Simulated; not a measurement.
# P2Bi2O8, r2SCAN: a self-consistent calculation at fixed positions

Program: an electronic-structure code (development build), plane waves with its own PAW datasets. The cell is a known structure type with other elements put in, then strained and with its atoms displaced. It was generated, and needn't be a real material.

## Input

Lengths are in Å, energies in eV and positions fractional. Keys for the starting density, mixing and convergence are left out.

```yaml
crystal:
  lattice:
    - [2.823004, 3.931214, -0.14193]
    - [2.792567, -3.910713, 0.049924]
    - [0.120589, 0.169364, -7.021145]
  atoms:
    - { symbol: P, position: [0.343567, 0.624779, 0.763131] }
    - { symbol: P, position: [0.626635, 0.34842, 0.28749] }
    - { symbol: Bi, position: [0.961201, 0.98777, 0.018582] }
    - { symbol: Bi, position: [0.980697, 0.981419, 0.500939] }
    - { symbol: O, position: [0.705038, 0.744199, 0.739752] }
    - { symbol: O, position: [0.261961, 0.224188, 0.244444] }
    - { symbol: O, position: [0.756539, 0.687768, 0.267106] }
    - { symbol: O, position: [0.267477, 0.321747, 0.737697] }
    - { symbol: O, position: [0.236081, 0.76582, 0.960636] }
    - { symbol: O, position: [0.746275, 0.254798, 0.434512] }
    - { symbol: O, position: [0.760406, 0.244776, 0.066676] }
    - { symbol: O, position: [0.228268, 0.742798, 0.575311] }
kpoints:
  mp_grid: { grid: [4, 4, 3], shift: [0.5, 0.5, 0.0] }
magnetization:
  spin_polarized: false
scf:
  occupations: { method: fermi_dirac, width: 0.0541 }
  lower_state_search: "off"
hamiltonian:
  pseudopotentials: { kind: paw }
  xc: r2scan
basis:
  ecutwfc: 500
```

## Result

- Free energy: -30884.0919 eV per cell, -2573.6743 eV per atom (its zero depends on the PAW datasets)
- Energy extrapolated to zero smearing: -30884.0919 eV per cell
- Valence electrons: 88
- k-points at the start of the run: 24
- Spin: not polarised

Electrons near each atom are the smooth valence density's integral over a sphere (radii in Å: P 1.39, Bi 1.40, O 0.95). The spheres may overlap, only waves up to 11 Å⁻¹ are summed, and the values aren't ionic charges.

| Atom | Electrons |
|---|---|
| P 1 | 9.03 |
| P 2 | 9.03 |
| Bi 3 | 13.36 |
| Bi 4 | 13.04 |
| O 5 | 5.86 |
| O 6 | 5.80 |
| O 7 | 5.97 |
| O 8 | 6.08 |
| O 9 | 5.89 |
| O 10 | 6.18 |
| O 11 | 5.94 |
| O 12 | 5.92 |

Long-wave Fourier components of the smooth valence density, as its integral over the cell times exp(-iG·r), in electrons:

| h k l | d, Å | Re | Im |
|---|---|---|---|
| 0 0 1 | 7.012 | -1.38 | -1.83 |
| 1 0 0 | 4.577 | 16.8 | 3.38 |
| 0 1 0 | 4.549 | 14.3 | 1.98 |
| 1 0 1 | 3.934 | 12.0 | -2.69 |
| 1 -1 0 | 3.917 | 17.5 | 0.09 |
| 0 1 -1 | 3.818 | 13.4 | 2.58 |
| 0 1 1 | 3.814 | -10.3 | -2.72 |
| 1 0 -1 | 3.739 | -11.1 | 1.77 |
| 0 0 2 | 3.506 | 8.57 | -3.35 |
| 1 -1 1 | 3.493 | -10.5 | 1.95 |
| 1 -1 -1 | 3.352 | 7.28 | 2.25 |
| 1 0 2 | 2.861 | 16.1 | 0.10 |
| 1 1 0 | 2.807 | 17.6 | 4.18 |
| 0 1 -2 | 2.779 | 18.3 | 3.93 |

This state isn't known to be the ground state.
